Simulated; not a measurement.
# Ba4Mg8, a composed functional: a self-consistent calculation at fixed positions

Program: an electronic-structure code (development build), plane waves with its own PAW datasets. The cell is strained, with displaced atoms. It was generated, and needn't be a real material.

## Input

Lengths are in Å, energies in eV and positions fractional. Keys for the starting density, mixing and convergence are left out.

```yaml
crystal:
  lattice:
    - [3.290203, 5.66703, 0.118056]
    - [-3.251952, 5.644945, 0.136078]
    - [-0.028647, 0.233223, 10.324713]
  atoms:
    - { symbol: Ba, position: [0.33742, 0.337978, 0.061331] }
    - { symbol: Ba, position: [0.665004, 0.671657, 0.557597] }
    - { symbol: Ba, position: [0.337895, 0.331792, 0.439643] }
    - { symbol: Ba, position: [0.664319, 0.672878, 0.947287] }
    - { symbol: Mg, position: [0.005859, 0.001743, 0.001454] }
    - { symbol: Mg, position: [0.995023, 0.002012, 0.500043] }
    - { symbol: Mg, position: [0.84149, 0.847082, 0.253936] }
    - { symbol: Mg, position: [0.162954, 0.666622, 0.751867] }
    - { symbol: Mg, position: [0.339656, 0.82928, 0.256374] }
    - { symbol: Mg, position: [0.151587, 0.17373, 0.748325] }
    - { symbol: Mg, position: [0.836386, 0.32357, 0.243742] }
    - { symbol: Mg, position: [0.684039, 0.155686, 0.752189] }
kpoints:
  mp_grid: { grid: [3, 3, 2], shift: [0.0, 0.0, 0.0] }
magnetization:
  spin_polarized: false
scf:
  occupations: { method: fermi_dirac, width: 0.018 }
  lower_state_search: "off"
hamiltonian:
  pseudopotentials: { kind: paw }
  xc: { exchange: { pbe: 0.82, b88: 0.18 }, correlation: lyp }
basis:
  ecutwfc: 420
```

## Result

- Free energy: -39195.6032 eV per cell, -3266.3003 eV per atom (its zero depends on the PAW datasets)
- Energy extrapolated to zero smearing: -39195.5964 eV per cell
- Valence electrons: 120
- k-points at the start of the run: 10
- Spin: not polarised

Electrons near each atom are the smooth valence density's integral over a sphere (radii in Å: Ba 1.40, Mg 1.40). The spheres may overlap, only waves up to 11 Å⁻¹ are summed, and the values aren't ionic charges.

| Atom | Electrons |
|---|---|
| Ba 1 | 7.40 |
| Ba 2 | 7.40 |
| Ba 3 | 7.40 |
| Ba 4 | 7.40 |
| Mg 5 | 8.90 |
| Mg 6 | 8.90 |
| Mg 7 | 8.90 |
| Mg 8 | 8.88 |
| Mg 9 | 8.89 |
| Mg 10 | 8.88 |
| Mg 11 | 8.90 |
| Mg 12 | 8.88 |

Long-wave Fourier components of the smooth valence density, as its integral over the cell times exp(-iG·r), in electrons:

| h k l | d, Å | Re | Im |
|---|---|---|---|
| 0 0 1 | 10.317 | -0.03 | -0.67 |
| 1 0 0 | 5.679 | 14.0 | 0.91 |
| 1 1 0 | 5.652 | 14.6 | 0.54 |
| 0 1 0 | 5.645 | 14.0 | -0.33 |
| 0 0 2 | 5.158 | -14.8 | 0.17 |
| 1 1 1 | 5.053 | -5.52 | -1.32 |
| 1 0 1 | 5.013 | 6.06 | 1.65 |
| 0 1 1 | 5.011 | 5.52 | -0.90 |
| 1 0 -1 | 4.939 | -5.79 | -1.72 |
| 0 1 -1 | 4.896 | -6.92 | -0.07 |
| 1 1 -1 | 4.865 | 6.41 | 0.41 |
| 1 1 2 | 3.898 | -1.92 | -0.81 |
| 0 1 2 | 3.861 | -1.53 | 1.65 |
| 1 0 2 | 3.852 | -0.67 | -0.92 |

This state isn't known to be the ground state.
